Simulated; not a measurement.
# Cu13Mn, r2SCAN: a self-consistent calculation at fixed positions

Program: an electronic-structure code (development build), plane waves with its own PAW datasets. The cell is a known structure type with other elements put in, at an estimated volume. It was generated, and needn't be a real material.

## Input

Lengths are in Å, energies in eV and positions fractional. Keys for the starting density, mixing and convergence are left out.

```yaml
crystal:
  lattice:
    - [3.50082934, 3.66180765, 3.88795573]
    - [3.50082934, -3.66180765, 3.88795573]
    - [2.95432408, 0.0, -3.88795573]
  atoms:
    - { symbol: Cu, position: [0.0, 0.0, 0.0] }
    - { symbol: Mn, position: [0.0, 0.0, 0.5] }
    - { symbol: Cu, position: [0.61406, 0.61406, 0.93392] }
    - { symbol: Cu, position: [0.38594, 0.38594, 0.06608] }
    - { symbol: Cu, position: [0.22002, 0.22002, 0.37074] }
    - { symbol: Cu, position: [0.77998, 0.77998, 0.62926] }
    - { symbol: Cu, position: [0.37112, 0.78158, 0.3187] }
    - { symbol: Cu, position: [0.21842, 0.62888, 0.6813] }
    - { symbol: Cu, position: [0.62888, 0.21842, 0.6813] }
    - { symbol: Cu, position: [0.78158, 0.37112, 0.3187] }
    - { symbol: Cu, position: [0.3544, 0.9965, 0.8023] }
    - { symbol: Cu, position: [0.0035, 0.6456, 0.1977] }
    - { symbol: Cu, position: [0.6456, 0.0035, 0.1977] }
    - { symbol: Cu, position: [0.9965, 0.3544, 0.8023] }
kpoints:
  mp_grid: { grid: [3, 3, 4], shift: [0.0, 0.0, 0.0] }
magnetization:
  spin_polarized: false
scf:
  occupations: { method: tetrahedron }
  lower_state_search: "off"
hamiltonian:
  pseudopotentials: { kind: paw }
  xc: r2scan
basis:
  ecutwfc: 500
```

## Result

- Free energy: -90105.6072 eV per cell, -6436.1148 eV per atom (its zero depends on the PAW datasets)
- Valence electrons: 262
- k-points at the start of the run: 14
- Spin: not polarised

Electrons near each atom are the smooth valence density's integral over a sphere (radii in Å: Cu 1.40, Mn 1.40). The spheres may overlap, only waves up to 11 Å⁻¹ are summed, and the values aren't ionic charges.

| Atom | Electrons |
|---|---|
| Cu 1 | 18.80 |
| Mn 2 | 14.87 |
| Cu 3 | 18.70 |
| Cu 4 | 18.70 |
| Cu 5 | 18.54 |
| Cu 6 | 18.54 |
| Cu 7 | 18.54 |
| Cu 8 | 18.54 |
| Cu 9 | 18.54 |
| Cu 10 | 18.54 |
| Cu 11 | 18.68 |
| Cu 12 | 18.68 |
| Cu 13 | 18.68 |
| Cu 14 | 18.68 |

Long-wave Fourier components of the smooth valence density, as its integral over the cell times exp(-iG·r), in electrons:

| h k l | d, Å | Re | Im |
|---|---|---|---|
| 1 0 0 | 5.965 | 7.57 | 0.00 |
| 0 1 0 | 5.965 | 7.57 | 0.00 |
| 1 1 0 | 5.140 | 1.80 | 0.00 |
| 0 0 1 | 4.797 | 5.31 | 0.00 |
| 0 1 -1 | 3.953 | -11.1 | 0.00 |
| 1 0 -1 | 3.953 | -11.1 | 0.00 |
| 1 1 -1 | 3.888 | -4.46 | 0.00 |
| 1 -1 0 | 3.662 | -2.48 | 0.00 |
| 1 0 1 | 3.555 | -11.6 | 0.00 |
| 0 1 1 | 3.555 | -11.6 | 0.00 |
| 1 1 1 | 3.220 | 6.38 | 0.00 |
| 1 2 0 | 3.104 | -1.65 | 0.00 |
| 2 1 0 | 3.104 | -1.65 | 0.00 |
| 2 0 0 | 2.982 | -4.81 | 0.00 |

This state isn't known to be the ground state.
